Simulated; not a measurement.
# GdO2Rb, PBE: a self-consistent calculation at fixed positions

Program: an electronic-structure code (development build), plane waves with its own PAW datasets. The cell matches entry 1534332 of the Crystallography Open Database, at 0.979 times its volume per atom.

## Input

Lengths are in Å, energies in eV and positions fractional. Keys for the starting density, mixing and convergence are left out.

```yaml
crystal:
  lattice:
    - [3.522618, 0.0, 0.0]
    - [-1.761309, 3.050679, 0.0]
    - [-1.761309, 1.016893, 6.479979]
  atoms:
    - { symbol: Gd, position: [0.5, 0.5, 0.5] }
    - { symbol: O, position: [0.22, 0.78, 0.66] }
    - { symbol: O, position: [0.78, 0.22, 0.34] }
    - { symbol: Rb, position: [0.0, 0.0, 0.0] }
kpoints:
  mp_grid: { grid: [6, 6, 3], shift: [0.5, 0.5, 0.0] }
magnetization:
  spin_polarized: false
scf:
  occupations: { method: fermi_dirac }
  lower_state_search: "off"
hamiltonian:
  pseudopotentials: { kind: paw }
  xc: pbe
basis:
  ecutwfc: 420
```

## Result

- Free energy: -13732.3042 eV per cell, -3433.0761 eV per atom (its zero depends on the PAW datasets)
- Energy extrapolated to zero smearing: -13731.9479 eV per cell
- Valence electrons: 39
- k-points at the start of the run: 33
- Spin: not polarised

Electrons near each atom are the smooth valence density's integral over a sphere (radii in Å: Gd 1.40, O 0.95, Rb 1.40). The spheres may overlap, only waves up to 11 Å⁻¹ are summed, and the values aren't ionic charges.

| Atom | Electrons |
|---|---|
| Gd 1 | 16.09 |
| O 2 | 5.66 |
| O 3 | 5.66 |
| Rb 4 | 7.51 |

Long-wave Fourier components of the smooth valence density, as its integral over the cell times exp(-iG·r), in electrons:

| h k l | d, Å | Re | Im |
|---|---|---|---|
| 0 0 1 | 6.480 | -14.6 | 0.00 |
| 0 0 2 | 3.240 | 11.6 | 0.00 |
| 0 1 0 | 3.014 | -4.63 | 0.00 |
| 1 0 0 | 3.014 | -4.63 | 0.00 |
| 1 -1 -1 | 3.014 | -4.63 | 0.00 |
| 0 1 1 | 2.911 | 5.93 | 0.00 |
| 1 0 -1 | 2.911 | 5.93 | 0.00 |
| 1 -1 0 | 2.911 | 5.93 | 0.00 |
| 0 1 -1 | 2.584 | 18.5 | 0.00 |
| 1 0 1 | 2.584 | 18.5 | 0.00 |
| 1 -1 -2 | 2.584 | 18.5 | 0.00 |
| 1 0 -2 | 2.400 | 0.52 | 0.00 |
| 1 -1 1 | 2.400 | 0.52 | 0.00 |
| 0 1 2 | 2.400 | 0.52 | 0.00 |

This state isn't known to be the ground state.
